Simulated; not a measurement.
# F2Se2Dy2, r2SCAN: a self-consistent calculation at fixed positions

Program: an electronic-structure code (development build), plane waves with its own PAW datasets. The cell is a known structure type with other elements put in, then strained and with its atoms displaced. It was generated, and needn't be a real material.

## Input

Lengths are in Å, energies in eV and positions fractional. Keys for the starting density, mixing and convergence are left out.

```yaml
crystal:
  lattice:
    - [3.932084, 0.010178, 0.056185]
    - [0.010178, 3.916065, -0.05356]
    - [0.10219, -0.097416, 7.288719]
  atoms:
    - { symbol: F, position: [0.720486, 0.237077, 0.971429] }
    - { symbol: F, position: [0.233484, 0.725872, 0.9841] }
    - { symbol: Se, position: [0.271015, 0.273308, 0.666582] }
    - { symbol: Se, position: [0.750903, 0.759327, 0.360044] }
    - { symbol: Dy, position: [0.266931, 0.221031, 0.225883] }
    - { symbol: Dy, position: [0.736673, 0.727148, 0.789781] }
kpoints:
  mp_grid: { grid: [5, 5, 3], shift: [0.5, 0.0, 0.5] }
magnetization:
  spin_polarized: false
scf:
  occupations: { method: fermi_dirac }
  lower_state_search: standard
hamiltonian:
  pseudopotentials: { kind: paw }
  xc: r2scan
basis:
  ecutwfc: 500
```

## Result

- Free energy: -33814.5643 eV per cell, -5635.7607 eV per atom (its zero depends on the PAW datasets)
- Energy extrapolated to zero smearing: -33814.2992 eV per cell
- Valence electrons: 86
- k-points at the start of the run: 38
- Spin: not polarised

Electrons near each atom are the smooth valence density's integral over a sphere (radii in Å: F 0.96, Se 1.40, Dy 1.40). The spheres may overlap, only waves up to 11 Å⁻¹ are summed, and the values aren't ionic charges.

| Atom | Electrons |
|---|---|
| F 1 | 6.74 |
| F 2 | 6.74 |
| Se 3 | 15.17 |
| Se 4 | 15.13 |
| Dy 5 | 17.64 |
| Dy 6 | 17.74 |

Long-wave Fourier components of the smooth valence density, as its integral over the cell times exp(-iG·r), in electrons:

| h k l | d, Å | Re | Im |
|---|---|---|---|
| 0 0 1 | 7.285 | 3.48 | 2.98 |
| 1 0 0 | 3.931 | -4.90 | 0.06 |
| 0 1 0 | 3.915 | -0.99 | 0.15 |
| 0 0 2 | 3.642 | -23.0 | 7.29 |
| 1 0 1 | 3.501 | -8.09 | -1.73 |
| 0 1 -1 | 3.488 | 6.63 | 6.15 |
| 1 0 -1 | 3.419 | 7.52 | 0.76 |
| 0 1 1 | 3.410 | -6.71 | -6.70 |
| 1 1 0 | 2.782 | -33.6 | 2.67 |
| 1 -1 0 | 2.766 | 33.3 | -3.62 |
| 1 0 2 | 2.710 | -26.2 | 4.61 |
| 0 1 -2 | 2.704 | 26.5 | 3.63 |
| 1 0 -2 | 2.635 | 30.2 | 2.76 |
| 0 1 2 | 2.631 | -26.5 | 4.51 |

This state isn't known to be the ground state.
